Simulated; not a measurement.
# Si2PNa2, r2SCAN: a self-consistent calculation at fixed positions

Program: an electronic-structure code (development build), plane waves with its own PAW datasets. The cell is a known structure type with other elements put in, at an estimated volume. It was generated, and needn't be a real material.

## Input

Lengths are in Å, energies in eV and positions fractional. Keys for the starting density, mixing and convergence are left out.

```yaml
crystal:
  lattice:
    - [0.0, 4.070943, 0.0]
    - [4.070943, 0.0, 0.0]
    - [2.035471, 2.035471, -5.317784]
  atoms:
    - { symbol: Si, position: [0.3786, 0.3786, 0.2428] }
    - { symbol: Si, position: [0.6214, 0.6214, 0.7572] }
    - { symbol: P, position: [0.0, 0.0, 0.0] }
    - { symbol: Na, position: [0.75, 0.25, 0.5] }
    - { symbol: Na, position: [0.25, 0.75, 0.5] }
kpoints:
  mp_grid: { grid: [5, 5, 4], shift: [0.5, 0.5, 0.5] }
magnetization:
  spin_polarized: false
scf:
  occupations: { method: cold, width: 0.1557 }
  lower_state_search: "off"
hamiltonian:
  pseudopotentials: { kind: paw }
  xc: r2scan
basis:
  ecutwfc: 500
```

## Result

- Free energy: -5008.4599 eV per cell, -1001.6920 eV per atom (its zero depends on the PAW datasets)
- Energy extrapolated to zero smearing: -5008.4549 eV per cell
- Valence electrons: 31
- k-points at the start of the run: 30
- Spin: not polarised

Electrons near each atom are the smooth valence density's integral over a sphere (radii in Å: Si 1.40, P 1.39, Na 1.40). The spheres may overlap, only waves up to 11 Å⁻¹ are summed, and the values aren't ionic charges.

| Atom | Electrons |
|---|---|
| Si 1 | 3.14 |
| Si 2 | 3.14 |
| P 3 | 3.97 |
| Na 4 | 8.83 |
| Na 5 | 8.83 |

Long-wave Fourier components of the smooth valence density, as its integral over the cell times exp(-iG·r), in electrons:

| h k l | d, Å | Re | Im |
|---|---|---|---|
| 0 0 1 | 5.318 | -12.0 | 0.00 |
| 1 -1 0 | 2.879 | -9.60 | 0.00 |
| 1 1 1 | 2.879 | -9.60 | 0.00 |
| 0 1 2 | 2.674 | 2.16 | 0.00 |
| 0 1 -1 | 2.674 | 2.16 | 0.00 |
| 1 0 2 | 2.674 | 2.16 | 0.00 |
| 1 0 -1 | 2.674 | 2.16 | 0.00 |
| 0 0 2 | 2.659 | 12.5 | 0.00 |
| 1 -1 1 | 2.531 | 13.2 | 0.00 |
| 1 -1 -1 | 2.531 | 13.2 | 0.00 |
| 1 1 0 | 2.531 | 13.2 | 0.00 |
| 1 1 2 | 2.531 | 13.2 | 0.00 |
| 0 2 1 | 2.035 | 11.3 | 0.00 |
| 2 0 1 | 2.035 | 11.3 | 0.00 |

This state isn't known to be the ground state.
